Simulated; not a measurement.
# Sb2, PBE: a self-consistent calculation at fixed positions

Program: an electronic-structure code (development build), plane waves with its own PAW datasets. The system is an isolated atom, molecule or cluster in a periodic box.

## Input

Lengths are in Å, energies in eV and positions fractional. Keys for the starting density, mixing and convergence are left out.

```yaml
crystal:
  lattice:
    - [12.12438, 0.0, 0.0]
    - [0.0, 8.541397, 0.0]
    - [0.0, 0.0, 10.387126]
  atoms:
    - { symbol: Sb, position: [0.102872, 0.311069, 0.154677] }
    - { symbol: Sb, position: [0.825064, 0.257161, 0.333881] }
kpoints:
  mp_grid: { grid: [1, 1, 1], shift: [0.0, 0.0, 0.0] }
magnetization:
  spin_polarized: false
scf:
  occupations: { method: fermi_dirac }
  lower_state_search: "off"
hamiltonian:
  pseudopotentials: { kind: paw }
  xc: pbe
basis:
  ecutwfc: 420
```

## Result

- Free energy: -12963.0934 eV per cell, -6481.5467 eV per atom (its zero depends on the PAW datasets)
- Energy extrapolated to zero smearing: -12962.9393 eV per cell
- Valence electrons: 30
- k-points at the start of the run: 1
- Spin: not polarised

Electrons near each atom are the smooth valence density's integral over a sphere (radii in Å: Sb 1.40). The spheres may overlap, only waves up to 11 Å⁻¹ are summed, and the values aren't ionic charges.

| Atom | Electrons |
|---|---|
| Sb 1 | 12.75 |
| Sb 2 | 12.75 |

Long-wave Fourier components of the smooth valence density, as its integral over the cell times exp(-iG·r), in electrons:

| h k l | d, Å | Re | Im |
|---|---|---|---|
| 1 0 0 | 12.124 | 18.1 | 4.17 |
| 0 0 1 | 10.387 | 0.86 | -24.0 |
| 0 1 0 | 8.541 | -5.78 | -26.6 |
| 1 0 1 | 7.888 | 6.71 | -25.0 |
| 1 0 -1 | 7.888 | -0.72 | 3.77 |
| 1 1 0 | 6.983 | 0.16 | -13.5 |
| 1 -1 0 | 6.983 | -8.64 | 18.3 |
| 0 1 1 | 6.597 | -23.8 | 4.29 |
| 0 1 -1 | 6.597 | 18.9 | -4.82 |
| 2 0 0 | 6.062 | -3.83 | -1.87 |
| 1 1 1 | 5.795 | -22.3 | -1.07 |
| 1 1 -1 | 5.795 | -0.72 | 0.02 |
| 1 -1 1 | 5.795 | 22.1 | 11.4 |
| 1 -1 -1 | 5.795 | -7.03 | -3.01 |

This state isn't known to be the ground state.
